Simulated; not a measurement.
# Se4Sn2Al2, a composed functional: a self-consistent calculation at fixed positions

Program: an electronic-structure code (development build), plane waves with its own PAW datasets. The cell is a known structure type with other elements put in, then strained and with its atoms displaced. It was generated, and needn't be a real material.

## Input

Lengths are in Å, energies in eV and positions fractional. Keys for the starting density, mixing and convergence are left out.

```yaml
crystal:
  lattice:
    - [-0.162954, 6.24304, -0.132174]
    - [5.962471, -0.162954, -0.156083]
    - [3.051506, 3.168546, -5.942693]
  atoms:
    - { symbol: Se, position: [0.388087, 0.386216, 0.729723] }
    - { symbol: Se, position: [0.584488, 0.102222, 0.257446] }
    - { symbol: Se, position: [0.887325, 0.856205, 0.764058] }
    - { symbol: Se, position: [0.146872, 0.616575, 0.253454] }
    - { symbol: Sn, position: [0.019193, 0.996542, 0.020075] }
    - { symbol: Sn, position: [0.751964, 0.227043, 0.486885] }
    - { symbol: Al, position: [0.508205, 0.480292, 0.017128] }
    - { symbol: Al, position: [0.25921, 0.685966, 0.529422] }
kpoints:
  mp_grid: { grid: [2, 2, 2], shift: [0, 0, 0] }
magnetization:
  spin_polarized: false
scf:
  occupations: { method: fermi_dirac }
hamiltonian:
  pseudopotentials: { kind: paw }
  xc: { exchange: pbesol, correlation: pbesol, exx: { coeff: 0.371 } }
basis:
  ecutwfc: 420
```

## Result

The hybrid ran on the mesh above. Its free energy and density were then corrected to a 4×4×3 mesh, by adding the change that a PBEsol run showed between the two meshes.

- Free energy: -34814.5191 eV per cell, -4351.8149 eV per atom (its zero depends on the PAW datasets)
- Valence electrons: 98
- k-points at the start of the run: 8
- Spin: not polarised

Electrons near each atom are the smooth valence density's integral over a sphere (radii in Å: Se 1.40, Sn 1.40, Al 1.40). The spheres may overlap, only waves up to 11 Å⁻¹ are summed, and the values aren't ionic charges.

| Atom | Electrons |
|---|---|
| Se 1 | 15.28 |
| Se 2 | 15.18 |
| Se 3 | 15.05 |
| Se 4 | 15.15 |
| Sn 5 | 12.29 |
| Sn 6 | 12.24 |
| Al 7 | 1.91 |
| Al 8 | 2.10 |

Long-wave Fourier components of the smooth valence density, as its integral over the cell times exp(-iG·r), in electrons:

| h k l | d, Å | Re | Im |
|---|---|---|---|
| 0 0 1 | 5.788 | -1.57 | -2.48 |
| 1 0 1 | 5.594 | 9.19 | -6.81 |
| 0 1 1 | 5.412 | 8.36 | 7.93 |
| 1 0 0 | 5.386 | 6.05 | 4.46 |
| 0 1 0 | 5.179 | 9.63 | -6.82 |
| 1 -1 0 | 4.427 | 0.24 | -1.17 |
| 1 1 1 | 4.189 | -0.91 | -0.67 |
| 1 -1 -1 | 3.530 | 16.5 | -49.9 |
| 1 1 2 | 3.510 | 20.5 | -47.5 |
| 1 -1 1 | 3.503 | 22.9 | 43.1 |
| 1 0 2 | 3.350 | 5.54 | 11.6 |
| 0 1 2 | 3.321 | 8.17 | -8.25 |
| 1 1 0 | 3.288 | 16.3 | 45.7 |
| 1 0 -1 | 3.216 | 12.8 | -9.31 |

This state isn't known to be the ground state.
